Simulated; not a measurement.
# LuIBi4O8Br2, PBE: a self-consistent calculation at fixed positions

Program: an electronic-structure code (development build), plane waves with its own PAW datasets. The cell is a crystal's, with a point defect. It was generated, and needn't be a real material.

## Input

Lengths are in Å, energies in eV and positions fractional. Keys for the starting density, mixing and convergence are left out.

```yaml
crystal:
  lattice:
    - [7.628662, -0.056704, -0.10315]
    - [-0.028352, 3.841542, -0.07742]
    - [-0.122465, -0.183833, 9.229505]
  atoms:
    - { symbol: Lu, position: [0.033448, 0.976446, 0.019435] }
    - { symbol: I, position: [0.518097, 0.003913, 0.008983] }
    - { symbol: Bi, position: [0.265374, 0.464688, 0.724375] }
    - { symbol: Bi, position: [0.73815, 0.492106, 0.738535] }
    - { symbol: Bi, position: [0.252047, 0.488201, 0.273981] }
    - { symbol: Bi, position: [0.725737, 0.503096, 0.263549] }
    - { symbol: O, position: [0.244404, 0.004004, 0.853097] }
    - { symbol: O, position: [0.742158, 0.972781, 0.859602] }
    - { symbol: O, position: [0.009924, 0.500481, 0.862463] }
    - { symbol: O, position: [0.487818, 0.489447, 0.83557] }
    - { symbol: O, position: [0.246507, 0.000439, 0.154141] }
    - { symbol: O, position: [0.734984, 0.979728, 0.129782] }
    - { symbol: O, position: [0.994616, 0.493594, 0.140631] }
    - { symbol: O, position: [0.506988, 0.426489, 0.134814] }
    - { symbol: Br, position: [0.009596, 0.986252, 0.489693] }
    - { symbol: Br, position: [0.505751, 0.972882, 0.509147] }
kpoints:
  mp_grid: { grid: [3, 5, 2], shift: [0.0, 0.5, 0.0] }
magnetization:
  spin_polarized: false
scf:
  occupations: { method: fermi_dirac }
  lower_state_search: "off"
hamiltonian:
  pseudopotentials: { kind: paw }
  xc: pbe
basis:
  ecutwfc: 420
```

## Result

- Free energy: -81934.2151 eV per cell, -5120.8884 eV per atom (its zero depends on the PAW datasets)
- Energy extrapolated to zero smearing: -81934.1807 eV per cell
- Valence electrons: 164
- k-points at the start of the run: 16
- Spin: not polarised

Electrons near each atom are the smooth valence density's integral over a sphere (radii in Å: Lu 1.40, I 1.40, Bi 1.40, O 0.95, Br 1.40). The spheres may overlap, only waves up to 11 Å⁻¹ are summed, and the values aren't ionic charges.

| Atom | Electrons |
|---|---|
| Lu 1 | 23.18 |
| I 2 | 15.30 |
| Bi 3 | 12.94 |
| Bi 4 | 12.81 |
| Bi 5 | 12.73 |
| Bi 6 | 12.83 |
| O 7 | 5.67 |
| O 8 | 5.68 |
| O 9 | 5.63 |
| O 10 | 5.79 |
| O 11 | 5.78 |
| O 12 | 5.75 |
| O 13 | 5.69 |
| O 14 | 5.82 |
| Br 15 | 6.07 |
| Br 16 | 6.09 |

Long-wave Fourier components of the smooth valence density, as its integral over the cell times exp(-iG·r), in electrons:

| h k l | d, Å | Re | Im |
|---|---|---|---|
| 0 0 1 | 9.221 | 49.0 | -3.01 |
| 1 0 0 | 7.626 | 2.71 | -3.84 |
| 1 0 -1 | 5.957 | 8.18 | 2.72 |
| 1 0 1 | 5.800 | 7.90 | -3.37 |
| 0 0 2 | 4.611 | -9.37 | -6.66 |
| 1 0 -2 | 3.994 | 11.2 | 0.04 |
| 1 0 2 | 3.899 | 11.2 | -2.47 |
| 0 1 0 | 3.839 | 1.01 | -0.91 |
| 2 0 0 | 3.813 | -0.30 | -15.5 |
| 0 1 -1 | 3.596 | 26.5 | 4.70 |
| 2 0 -1 | 3.558 | 29.3 | -8.12 |
| 0 1 1 | 3.494 | 27.7 | -2.38 |
| 2 0 1 | 3.490 | 20.5 | -13.2 |
| 1 -1 0 | 3.451 | 12.1 | -7.73 |

This state isn't known to be the ground state.
